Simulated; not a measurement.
# HfIr4Sn, PBE with spin-orbit coupling: a self-consistent calculation at fixed positions

Program: an electronic-structure code (development build), plane waves with its own PAW datasets. The cell is a known structure type with other elements put in, at an estimated volume. It was generated, and needn't be a real material.

## Input

Lengths are in Å, energies in eV and positions fractional. Keys for the starting density, mixing and convergence are left out.

```yaml
crystal:
  lattice:
    - [0.0, 3.6150518, 3.6150518]
    - [3.6150518, 0.0, 3.6150518]
    - [3.6150518, 3.6150518, 0.0]
  atoms:
    - { symbol: Hf, position: [0.0, 0.0, 0.0] }
    - { symbol: Ir, position: [0.623, 0.623, 0.623], spin: 1, spin_axis: [-0.513, 0.69253, -0.50719] }
    - { symbol: Ir, position: [0.131, 0.623, 0.623], spin: 1, spin_axis: [-0.513, 0.69253, -0.50719] }
    - { symbol: Ir, position: [0.623, 0.623, 0.131], spin: 1, spin_axis: [-0.513, 0.69253, -0.50719] }
    - { symbol: Ir, position: [0.623, 0.131, 0.623], spin: 1, spin_axis: [-0.513, 0.69253, -0.50719] }
    - { symbol: Sn, position: [0.25, 0.25, 0.25] }
kpoints:
  mp_grid: { grid: [4, 4, 4], shift: [0.0, 0.0, 0.0] }
magnetization:
  noncollinear: true
  spin_orbit: true
scf:
  occupations: { method: gaussian, width: 0.0198 }
hamiltonian:
  pseudopotentials: { kind: paw_fr }
  xc: pbe
basis:
  ecutwfc: 420
```

## Result

- Free energy: -69635.8303 eV per cell, -11605.9717 eV per atom (its zero depends on the PAW datasets)
- Energy extrapolated to zero smearing: -69635.8298 eV per cell
- Valence electrons: 108
- k-points at the start of the run: 64
- Spin: spinor wavefunctions, with every site's spin moment under 0.01 μB

Electrons near each atom are the smooth valence density's integral over a sphere (radii in Å: Hf 1.40, Ir 1.40, Sn 1.40). The spheres may overlap, only waves up to 11 Å⁻¹ are summed, and the values aren't ionic charges.

| Atom | Electrons |
|---|---|
| Hf 1 | 23.97 |
| Ir 2 | 16.47 |
| Ir 3 | 16.47 |
| Ir 4 | 16.47 |
| Ir 5 | 16.47 |
| Sn 6 | 12.35 |

Long-wave Fourier components of the smooth valence density, as its integral over the cell times exp(-iG·r), in electrons:

| h k l | d, Å | Re | Im |
|---|---|---|---|
| 0 1 0 | 4.174 | 1.98 | 7.12 |
| 1 0 0 | 4.174 | 1.98 | 7.12 |
| 0 0 1 | 4.174 | 1.98 | 7.12 |
| 1 1 1 | 4.174 | 1.98 | -7.12 |
| 0 1 1 | 3.615 | 11.2 | 0.00 |
| 1 0 1 | 3.615 | 11.2 | 0.00 |
| 1 1 0 | 3.615 | 11.2 | 0.00 |
| 1 -1 0 | 2.556 | 22.3 | 0.00 |
| 0 1 -1 | 2.556 | 22.3 | 0.00 |
| 1 0 -1 | 2.556 | 22.3 | 0.00 |
| 1 2 1 | 2.556 | 22.3 | 0.00 |
| 2 1 1 | 2.556 | 22.3 | 0.00 |
| 1 1 2 | 2.556 | 22.3 | 0.00 |
| 1 -1 1 | 2.180 | 22.5 | -15.3 |

This state isn't known to be the ground state.
